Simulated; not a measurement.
# O6CaBa2W, PBE: a self-consistent calculation at fixed positions

Program: an electronic-structure code (development build), plane waves with its own PAW datasets. The cell is strained, with displaced atoms. It was generated, and needn't be a real material.

## Input

Lengths are in Å, energies in eV and positions fractional. Keys for the starting density, mixing and convergence are left out.

```yaml
crystal:
  lattice:
    - [0.039753, 5.976184, 0.021364]
    - [5.910907, 0.039753, 0.072709]
    - [2.923851, 2.992843, -4.299883]
  atoms:
    - { symbol: O, position: [0.280378, 0.227737, 0.004952] }
    - { symbol: O, position: [0.234154, 0.727549, 0.011533] }
    - { symbol: O, position: [0.709856, 0.772902, 0.013075] }
    - { symbol: O, position: [0.791347, 0.270899, 0.019509] }
    - { symbol: Ca, position: [0.490507, 0.504292, 0.992685] }
    - { symbol: Ba, position: [0.760794, 0.265643, 0.48221] }
    - { symbol: Ba, position: [0.216267, 0.724153, 0.518858] }
    - { symbol: W, position: [0.021372, 0.014998, 0.982072] }
    - { symbol: O, position: [0.254542, 0.228959, 0.522773] }
    - { symbol: O, position: [0.800017, 0.75637, 0.446353] }
kpoints:
  mp_grid: { grid: [4, 4, 4], shift: [0.0, 0.5, 0.5] }
magnetization:
  spin_polarized: false
scf:
  occupations: { method: fermi_dirac }
  lower_state_search: "off"
hamiltonian:
  pseudopotentials: { kind: paw }
  xc: pbe
basis:
  ecutwfc: 420
```

## Result

- Free energy: -27516.0371 eV per cell, -2751.6037 eV per atom (its zero depends on the PAW datasets)
- Energy extrapolated to zero smearing: -27516.0370 eV per cell
- Valence electrons: 80
- k-points at the start of the run: 32
- Spin: not polarised

Electrons near each atom are the smooth valence density's integral over a sphere (radii in Å: O 0.95, Ca 1.40, Ba 1.40, W 1.40). The spheres may overlap, only waves up to 11 Å⁻¹ are summed, and the values aren't ionic charges.

| Atom | Electrons |
|---|---|
| O 1 | 5.66 |
| O 2 | 5.67 |
| O 3 | 5.59 |
| O 4 | 5.65 |
| Ca 5 | 9.19 |
| Ba 6 | 7.36 |
| Ba 7 | 7.37 |
| W 8 | 12.41 |
| O 9 | 5.65 |
| O 10 | 5.65 |

Long-wave Fourier components of the smooth valence density, as the integral over the cell of the density times exp(-iG·r), in electrons:

| h k l | d, Å | Re | Im |
|---|---|---|---|
| 0 1 0 | 4.942 | 1.97 | -0.69 |
| 1 0 0 | 4.940 | 5.44 | -2.17 |
| 1 0 1 | 4.909 | 3.48 | -1.49 |
| 0 1 1 | 4.833 | 4.55 | 0.36 |
| 0 0 1 | 4.346 | 16.7 | -1.21 |
| 1 1 1 | 4.230 | 15.5 | -3.38 |
| 1 -1 0 | 4.174 | 15.2 | -1.25 |
| 1 1 0 | 3.065 | 10.4 | -0.52 |
| 1 -1 1 | 3.029 | 10.5 | 4.07 |
| 1 1 2 | 2.998 | 9.94 | -0.74 |
| 1 -1 -1 | 2.992 | 10.5 | 2.78 |
| 2 0 1 | 2.988 | 11.6 | 0.67 |
| 0 2 1 | 2.955 | 10.9 | 2.77 |
| 0 1 -1 | 2.627 | -0.52 | -0.77 |

This state isn't known to be the ground state.
